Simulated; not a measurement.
# H4Sb4S4, r2SCAN: a self-consistent calculation at fixed positions

Program: an electronic-structure code (development build), plane waves with its own PAW datasets. The cell is a known structure type with other elements put in, then strained and with its atoms displaced. It was generated, and needn't be a real material.

## Input

Lengths are in Å, energies in eV and positions fractional. Keys for the starting density, mixing and convergence are left out.

```yaml
crystal:
  lattice:
    - [15.509672, -0.001749, -0.005093]
    - [-0.000394, 3.502689, -0.004184]
    - [-0.001162, -0.00424, 3.567504]
  atoms:
    - { symbol: H, position: [0.356831, 0.232702, 0.242678] }
    - { symbol: H, position: [0.146244, 0.750015, 0.715517] }
    - { symbol: H, position: [0.857188, 0.255212, 0.295648] }
    - { symbol: H, position: [0.64673, 0.785365, 0.730882] }
    - { symbol: Sb, position: [0.49668, 0.255199, 0.811586] }
    - { symbol: Sb, position: [0.006104, 0.739987, 0.277708] }
    - { symbol: Sb, position: [0.992026, 0.205202, 0.692532] }
    - { symbol: Sb, position: [0.507688, 0.749602, 0.203124] }
    - { symbol: S, position: [0.17619, 0.263785, 0.317682] }
    - { symbol: S, position: [0.323093, 0.749901, 0.778443] }
    - { symbol: S, position: [0.680571, 0.247584, 0.226666] }
    - { symbol: S, position: [0.807989, 0.781078, 0.715904] }
kpoints:
  mp_grid: { grid: [2, 5, 5], shift: [0.0, 0.5, 0.5] }
magnetization:
  spin_polarized: false
scf:
  occupations: { method: gaussian, width: 0.0219 }
hamiltonian:
  pseudopotentials: { kind: paw }
  xc: r2scan
basis:
  ecutwfc: 500
```

## Result

- Free energy: -29658.0676 eV per cell, -2471.5056 eV per atom (its zero depends on the PAW datasets)
- Energy extrapolated to zero smearing: -29658.0660 eV per cell
- Valence electrons: 88
- k-points at the start of the run: 26
- Spin: not polarised

Electrons near each atom are the smooth valence density's integral over a sphere (radii in Å: H 0.66, Sb 1.40, S 1.32). The spheres may overlap, only waves up to 11 Å⁻¹ are summed, and the values aren't ionic charges.

| Atom | Electrons |
|---|---|
| H 1 | 0.44 |
| H 2 | 0.43 |
| H 3 | 0.45 |
| H 4 | 0.44 |
| Sb 5 | 13.85 |
| Sb 6 | 13.79 |
| Sb 7 | 13.79 |
| Sb 8 | 13.86 |
| S 9 | 4.92 |
| S 10 | 4.89 |
| S 11 | 4.89 |
| S 12 | 4.86 |

Long-wave Fourier components of the smooth valence density, as its integral over the cell times exp(-iG·r), in electrons:

| h k l | d, Å | Re | Im |
|---|---|---|---|
| 1 0 0 | 15.510 | -0.37 | 0.86 |
| 2 0 0 | 7.755 | 39.2 | -0.93 |
| 3 0 0 | 5.170 | 0.29 | -0.15 |
| 4 0 0 | 3.877 | 36.9 | -0.64 |
| 0 0 1 | 3.567 | 0.01 | -0.65 |
| 0 1 0 | 3.503 | 2.38 | 0.29 |
| 1 0 -1 | 3.477 | -13.2 | 0.74 |
| 1 0 1 | 3.476 | -13.3 | -0.16 |
| 1 -1 0 | 3.417 | 2.20 | 1.08 |
| 1 1 0 | 3.417 | 2.52 | 1.06 |
| 2 0 -1 | 3.242 | 10.9 | 1.60 |
| 2 0 1 | 3.240 | -6.82 | -0.84 |
| 2 -1 0 | 3.192 | 4.61 | 0.72 |
| 2 1 0 | 3.192 | -1.95 | 0.75 |

This state isn't known to be the ground state.
